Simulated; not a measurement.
# Sb4Se4, HSE06: a self-consistent calculation at fixed positions

Program: an electronic-structure code (development build), plane waves with its own PAW datasets. The cell is a known structure type with other elements put in, at an estimated volume. It was generated, and needn't be a real material.

## Input

Lengths are in Å, energies in eV and positions fractional. Keys for the starting density, mixing and convergence are left out.

```yaml
crystal:
  lattice:
    - [4.761249, 0.0, 0.0]
    - [0.0, 4.152504, 0.0]
    - [0.0, 0.0, 11.729194]
  atoms:
    - { symbol: Sb, position: [0.106, 0.25, 0.879] }
    - { symbol: Sb, position: [0.394, 0.25, 0.379] }
    - { symbol: Sb, position: [0.606, 0.75, 0.621] }
    - { symbol: Sb, position: [0.894, 0.75, 0.121] }
    - { symbol: Se, position: [0.503, 0.25, 0.148] }
    - { symbol: Se, position: [0.997, 0.25, 0.648] }
    - { symbol: Se, position: [0.003, 0.75, 0.352] }
    - { symbol: Se, position: [0.497, 0.75, 0.852] }
kpoints:
  mp_grid: { grid: [3, 3, 1], shift: [0, 0, 0] }
magnetization:
  spin_polarized: false
scf:
  occupations: { method: fermi_dirac, width: 0.0317 }
hamiltonian:
  pseudopotentials: { kind: paw }
  xc: hse06
basis:
  ecutwfc: 420
```

## Result

The hybrid ran on the mesh above. Its free energy and density were then corrected to a 4×4×2 mesh, by adding the change that a PBE run showed between the two meshes.

- Free energy: -47835.9293 eV per cell, -5979.4912 eV per atom (its zero depends on the PAW datasets)
- Valence electrons: 124
- k-points at the start of the run: 4
- Spin: not polarised

Electrons near each atom are the smooth valence density's integral over a sphere (radii in Å: Sb 1.40, Se 1.40). The spheres may overlap, only waves up to 11 Å⁻¹ are summed, and the values aren't ionic charges.

| Atom | Electrons |
|---|---|
| Sb 1 | 12.85 |
| Sb 2 | 12.85 |
| Sb 3 | 12.85 |
| Sb 4 | 12.85 |
| Se 5 | 14.87 |
| Se 6 | 14.87 |
| Se 7 | 14.87 |
| Se 8 | 14.87 |

Long-wave Fourier components of the smooth valence density, as its integral over the cell times exp(-iG·r), in electrons:

| h k l | d, Å | Re | Im |
|---|---|---|---|
| 0 0 2 | 5.865 | -13.6 | 0.00 |
| 1 0 1 | 4.412 | -5.66 | 0.00 |
| 1 0 -1 | 4.412 | -5.66 | 0.00 |
| 1 0 2 | 3.696 | 26.0 | 0.00 |
| 1 0 -2 | 3.696 | -26.0 | 0.00 |
| 0 1 2 | 3.389 | -6.27 | 0.00 |
| 0 1 -2 | 3.389 | 6.27 | 0.00 |
| 1 1 0 | 3.130 | -21.6 | 0.00 |
| 1 -1 0 | 3.130 | 21.6 | 0.00 |
| 1 1 1 | 3.024 | 54.2 | 0.00 |
| 1 1 -1 | 3.024 | -54.2 | 0.00 |
| 1 -1 1 | 3.024 | -54.2 | 0.00 |
| 1 -1 -1 | 3.024 | 54.2 | 0.00 |
| 1 0 3 | 3.022 | 22.8 | 0.00 |

This state isn't known to be the ground state.
